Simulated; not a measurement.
# Hg2Cl8Cu2, a composed functional: a self-consistent calculation at fixed positions

Program: an electronic-structure code (development build), plane waves with its own PAW datasets. The cell is a known structure type with other elements put in, then strained and with its atoms displaced. It was generated, and needn't be a real material.

## Input

Lengths are in Å, energies in eV and positions fractional. Keys for the starting density, mixing and convergence are left out.

```yaml
crystal:
  lattice:
    - [4.377003, 0.117393, 0.007985]
    - [0.202461, 7.486964, 0.045433]
    - [-0.461916, 0.036537, 8.103268]
  atoms:
    - { symbol: Hg, position: [0.500541, 0.992745, 0.006958] }
    - { symbol: Hg, position: [0.502133, 0.511048, 0.995994] }
    - { symbol: Cl, position: [0.087109, 0.256676, 0.634559] }
    - { symbol: Cl, position: [0.943887, 0.753288, 0.366525] }
    - { symbol: Cl, position: [0.421319, 0.014237, 0.698362] }
    - { symbol: Cl, position: [0.577542, 0.500024, 0.304169] }
    - { symbol: Cl, position: [0.58848, 0.991548, 0.310477] }
    - { symbol: Cl, position: [0.430704, 0.502736, 0.706164] }
    - { symbol: Cu, position: [0.96868, 0.25202, 0.329797] }
    - { symbol: Cu, position: [0.022089, 0.741039, 0.65804] }
    - { symbol: Cl, position: [0.142694, 0.250826, 0.048661] }
    - { symbol: Cl, position: [0.856561, 0.753109, 0.954115] }
kpoints:
  mp_grid: { grid: [4, 3, 3], shift: [0.0, 0.5, 0.0] }
magnetization:
  spin_polarized: false
scf:
  occupations: { method: fermi_dirac }
  lower_state_search: "off"
hamiltonian:
  pseudopotentials: { kind: paw }
  xc: { exchange: rpbe, correlation: lda }
basis:
  ecutwfc: 420
```

## Result

- Free energy: -49979.7385 eV per cell, -4164.9782 eV per atom (its zero depends on the PAW datasets)
- Energy extrapolated to zero smearing: -49979.6019 eV per cell
- Valence electrons: 134
- k-points at the start of the run: 19
- Spin: not polarised

Electrons near each atom are the smooth valence density's integral over a sphere (radii in Å: Hg 1.40, Cl 1.28, Cu 1.40). The spheres may overlap, only waves up to 11 Å⁻¹ are summed, and the values aren't ionic charges.

| Atom | Electrons |
|---|---|
| Hg 1 | 18.63 |
| Hg 2 | 18.62 |
| Cl 3 | 6.25 |
| Cl 4 | 6.26 |
| Cl 5 | 6.23 |
| Cl 6 | 6.26 |
| Cl 7 | 6.25 |
| Cl 8 | 6.32 |
| Cu 9 | 18.13 |
| Cu 10 | 18.12 |
| Cl 11 | 6.33 |
| Cl 12 | 6.38 |

Long-wave Fourier components of the smooth valence density, as its integral over the cell times exp(-iG·r), in electrons:

| h k l | d, Å | Re | Im |
|---|---|---|---|
| 0 0 1 | 8.104 | 13.6 | -0.91 |
| 0 1 0 | 7.478 | -1.35 | 1.93 |
| 0 1 1 | 5.529 | -23.4 | -1.18 |
| 0 1 -1 | 5.463 | 24.1 | 2.82 |
| 1 0 0 | 4.365 | -1.22 | 0.84 |
| 0 0 2 | 4.052 | 6.48 | -0.91 |
| 1 0 -1 | 3.936 | -54.5 | 1.05 |
| 1 1 0 | 3.863 | -6.92 | -0.94 |
| 1 0 1 | 3.757 | -26.6 | -0.80 |
| 0 2 0 | 3.739 | -2.89 | -1.76 |
| 1 -1 0 | 3.684 | 5.00 | 1.27 |
| 0 1 2 | 3.581 | 14.6 | 2.87 |
| 1 1 -1 | 3.546 | 16.5 | -2.01 |
| 0 1 -2 | 3.545 | -12.5 | 5.01 |

This state isn't known to be the ground state.
